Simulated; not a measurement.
# Zn6P4H, a composed functional: a self-consistent calculation at fixed positions

Program: an electronic-structure code (development build), plane waves with its own PAW datasets. The cell is a crystal's, with a point defect. It was generated, and needn't be a real material.

## Input

Lengths are in Å, energies in eV and positions fractional. Keys for the starting density, mixing and convergence are left out.

```yaml
crystal:
  lattice:
    - [5.91862, 0.107049, 0.145624]
    - [0.107049, 5.661991, 0.093472]
    - [0.145624, 0.093472, 5.703915]
  atoms:
    - { symbol: Zn, position: [0.991904, 0.504479, 0.501085] }
    - { symbol: Zn, position: [0.002406, 0.494709, 0.008759] }
    - { symbol: Zn, position: [0.494748, 0.997318, 0.494944] }
    - { symbol: Zn, position: [0.002635, 0.990597, 0.503107] }
    - { symbol: Zn, position: [0.504797, 0.986926, 0.000831] }
    - { symbol: Zn, position: [0.515269, 0.49841, 0.006202] }
    - { symbol: P, position: [0.251094, 0.255516, 0.267013] }
    - { symbol: P, position: [0.255506, 0.761789, 0.746594] }
    - { symbol: P, position: [0.74564, 0.747906, 0.25765] }
    - { symbol: P, position: [0.753315, 0.248615, 0.739312] }
    - { symbol: H, position: [0.572347, 0.484694, 0.459695] }
kpoints:
  mp_grid: { grid: [3, 3, 3], shift: [0.0, 0.5, 0.0] }
magnetization:
  spin_polarized: false
scf:
  occupations: { method: fermi_dirac, width: 0.0479 }
  lower_state_search: "off"
hamiltonian:
  pseudopotentials: { kind: paw }
  xc:
    exchange: { pbe: { weight: 1.0, kappa: 0.467, mu: 0.1278 } }
    correlation: lda
basis:
  ecutwfc: 420
```

## Result

- Free energy: -22870.9031 eV per cell, -2079.1730 eV per atom (its zero depends on the PAW datasets)
- Energy extrapolated to zero smearing: -22870.8906 eV per cell
- Valence electrons: 93
- k-points at the start of the run: 14
- Spin: not polarised

Electrons near each atom are the smooth valence density's integral over a sphere (radii in Å: Zn 1.40, P 1.39, H 0.66). The spheres may overlap, only waves up to 11 Å⁻¹ are summed, and the values aren't ionic charges.

| Atom | Electrons |
|---|---|
| Zn 1 | 11.38 |
| Zn 2 | 11.24 |
| Zn 3 | 11.39 |
| Zn 4 | 11.37 |
| Zn 5 | 11.28 |
| Zn 6 | 11.27 |
| P 7 | 4.66 |
| P 8 | 4.60 |
| P 9 | 4.65 |
| P 10 | 4.59 |
| H 11 | 0.47 |

Long-wave Fourier components of the smooth valence density, as its integral over the cell times exp(-iG·r), in electrons:

| h k l | d, Å | Re | Im |
|---|---|---|---|
| 1 0 0 | 5.910 | -0.91 | 1.48 |
| 0 0 1 | 5.697 | -1.78 | -1.25 |
| 0 1 0 | 5.657 | -0.76 | 1.44 |
| 1 0 1 | 4.206 | -18.6 | 1.47 |
| 1 1 0 | 4.162 | -18.6 | -2.47 |
| 0 1 1 | 4.079 | -18.5 | 1.00 |
| 1 -1 0 | 4.016 | -18.4 | -1.42 |
| 1 0 -1 | 4.004 | -18.5 | 0.10 |
| 0 1 -1 | 3.952 | -18.2 | -1.48 |
| 1 1 1 | 3.457 | -0.32 | 8.96 |
| 1 -1 1 | 3.299 | -0.61 | -5.96 |
| 1 1 -1 | 3.272 | -0.60 | -9.97 |
| 1 -1 -1 | 3.265 | -0.68 | 10.4 |
| 2 0 0 | 2.955 | 43.3 | -1.59 |

This state isn't known to be the ground state.
